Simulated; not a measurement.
# PtYb2, PBE: a self-consistent calculation at fixed positions

Program: an electronic-structure code (development build), plane waves with its own PAW datasets. The cell is a crystal's, with a point defect. It was generated, and needn't be a real material.

## Input

Lengths are in Å, energies in eV and positions fractional. Keys for the starting density, mixing and convergence are left out.

```yaml
crystal:
  lattice:
    - [3.407157, 0.051441, -3.377327]
    - [0.090162, 3.354133, 0.038722]
    - [3.456374, 0.128884, 3.426545]
  atoms:
    - { symbol: Pt, position: [0.539011, 0.960195, 0.560643] }
    - { symbol: Yb, position: [0.074242, 0.540416, 0.543774] }
    - { symbol: Yb, position: [0.474364, 0.560384, 0.999374] }
kpoints:
  mp_grid: { grid: [4, 5, 4], shift: [0.0, 0.0, 0.5] }
magnetization:
  spin_polarized: false
scf:
  occupations: { method: fermi_dirac, width: 0.0105 }
  lower_state_search: "off"
hamiltonian:
  pseudopotentials: { kind: paw }
  xc: pbe
basis:
  ecutwfc: 420
```

## Result

- Free energy: -40114.0814 eV per cell, -13371.3605 eV per atom (its zero depends on the PAW datasets)
- Energy extrapolated to zero smearing: -40114.0809 eV per cell
- Valence electrons: 66
- k-points at the start of the run: 40
- Spin: not polarised

Electrons near each atom are the smooth valence density's integral over a sphere (radii in Å: Pt 1.40, Yb 1.40). The spheres may overlap, only waves up to 11 Å⁻¹ are summed, and the values aren't ionic charges.

| Atom | Electrons |
|---|---|
| Pt 1 | 17.15 |
| Yb 2 | 22.21 |
| Yb 3 | 22.27 |

Long-wave Fourier components of the smooth valence density, as the integral over the cell of the density times exp(-iG·r), in electrons:

| h k l | d, Å | Re | Im |
|---|---|---|---|
| 0 0 1 | 4.862 | -12.9 | 11.1 |
| 1 0 0 | 4.796 | -16.2 | -8.78 |
| 1 0 1 | 3.428 | -20.5 | 1.89 |
| 1 0 -1 | 3.401 | -22.6 | 2.34 |
| 0 1 0 | 3.350 | -21.5 | 13.9 |
| 0 1 1 | 2.830 | -11.2 | -0.90 |
| 1 1 0 | 2.774 | -6.43 | 6.83 |
| 1 -1 0 | 2.720 | -10.4 | 15.9 |
| 0 1 -1 | 2.692 | -6.58 | 0.29 |
| 1 1 1 | 2.462 | 30.1 | -18.3 |
| 0 0 2 | 2.431 | 32.5 | -13.3 |
| 1 -1 -1 | 2.414 | 34.8 | 7.24 |
| 2 0 0 | 2.398 | 29.2 | -10.6 |
| 1 1 -1 | 2.360 | 33.8 | -5.88 |

This state isn't known to be the ground state.
